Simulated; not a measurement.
# Cd2In4S8, PBE: a self-consistent calculation at fixed positions

Program: an electronic-structure code (development build), plane waves with its own PAW datasets. The cell is a slab in vacuum. It was generated, and needn't be a real material.

## Input

Lengths are in Å, energies in eV and positions fractional. Keys for the starting density, mixing and convergence are left out.

```yaml
crystal:
  lattice:
    - [10.569106, 0.0, 0.0]
    - [-0.038946, 7.458263, 0.0]
    - [0.0, 0.0, 15.168744]
  atoms:
    - { symbol: Cd, position: [0.395385, 0.421954, 0.198451] }
    - { symbol: Cd, position: [0.641432, 0.905759, 0.185219] }
    - { symbol: In, position: [0.995468, 0.618477, 0.200185] }
    - { symbol: In, position: [0.772446, 0.395737, 0.077742] }
    - { symbol: In, position: [0.994289, 0.163759, 0.197499] }
    - { symbol: In, position: [0.25984, 0.895875, 0.075125] }
    - { symbol: S, position: [0.777276, 0.192382, 0.192959] }
    - { symbol: S, position: [0.035482, 0.86627, 0.065757] }
    - { symbol: S, position: [0.763711, 0.628413, 0.195856] }
    - { symbol: S, position: [0.521825, 0.386162, 0.060448] }
    - { symbol: S, position: [0.503992, 0.912616, 0.052809] }
    - { symbol: S, position: [0.251337, 0.14301, 0.194226] }
    - { symbol: S, position: [0.98849, 0.419665, 0.071144] }
    - { symbol: S, position: [0.239648, 0.659592, 0.195204] }
kpoints:
  mp_grid: { grid: [2, 3, 1], shift: [0.5, 0.0, 0.0] }
magnetization:
  spin_polarized: true
scf:
  occupations: { method: gaussian, width: 0.2392 }
hamiltonian:
  pseudopotentials: { kind: paw }
  xc: pbe
basis:
  ecutwfc: 420
```

## Result

- Free energy: -46117.0203 eV per cell, -3294.0729 eV per atom (its zero depends on the PAW datasets)
- Energy extrapolated to zero smearing: -46116.9590 eV per cell
- Valence electrons: 140
- k-points at the start of the run: 3
- Spin: collinear, with every site's spin moment under 0.01 μB

Electrons near each atom are the smooth valence density's integral over a sphere (radii in Å: Cd 1.40, In 1.40, S 1.32). The spheres may overlap, only waves up to 11 Å⁻¹ are summed, and the values aren't ionic charges.

| Atom | Electrons |
|---|---|
| Cd 1 | 18.71 |
| Cd 2 | 18.70 |
| In 3 | 11.45 |
| In 4 | 11.67 |
| In 5 | 11.40 |
| In 6 | 11.44 |
| S 7 | 5.49 |
| S 8 | 5.22 |
| S 9 | 5.37 |
| S 10 | 5.08 |
| S 11 | 5.11 |
| S 12 | 5.20 |
| S 13 | 5.40 |
| S 14 | 5.30 |

Long-wave Fourier components of the smooth valence density, as its integral over the cell times exp(-iG·r), in electrons:

| h k l | d, Å | Re | Im |
|---|---|---|---|
| 0 0 1 | 15.169 | 74.0 | -103 |
| 1 0 0 | 10.569 | -0.30 | 3.70 |
| 1 0 1 | 8.672 | 2.20 | 1.94 |
| 1 0 -1 | 8.672 | -4.11 | 2.56 |
| 0 0 2 | 7.584 | -34.0 | -86.4 |
| 0 1 0 | 7.458 | -5.44 | -0.55 |
| 0 1 1 | 6.693 | -1.87 | 6.59 |
| 0 1 -1 | 6.693 | 0.89 | -4.83 |
| 1 0 2 | 6.162 | 3.51 | -0.77 |
| 1 0 -2 | 6.162 | -4.55 | -2.19 |
| 1 -1 0 | 6.109 | -6.05 | 1.31 |
| 1 1 0 | 6.079 | 0.37 | -1.13 |
| 1 -1 1 | 5.667 | -1.84 | -11.9 |
| 1 -1 -1 | 5.667 | -21.9 | -5.50 |

This state isn't known to be the ground state.
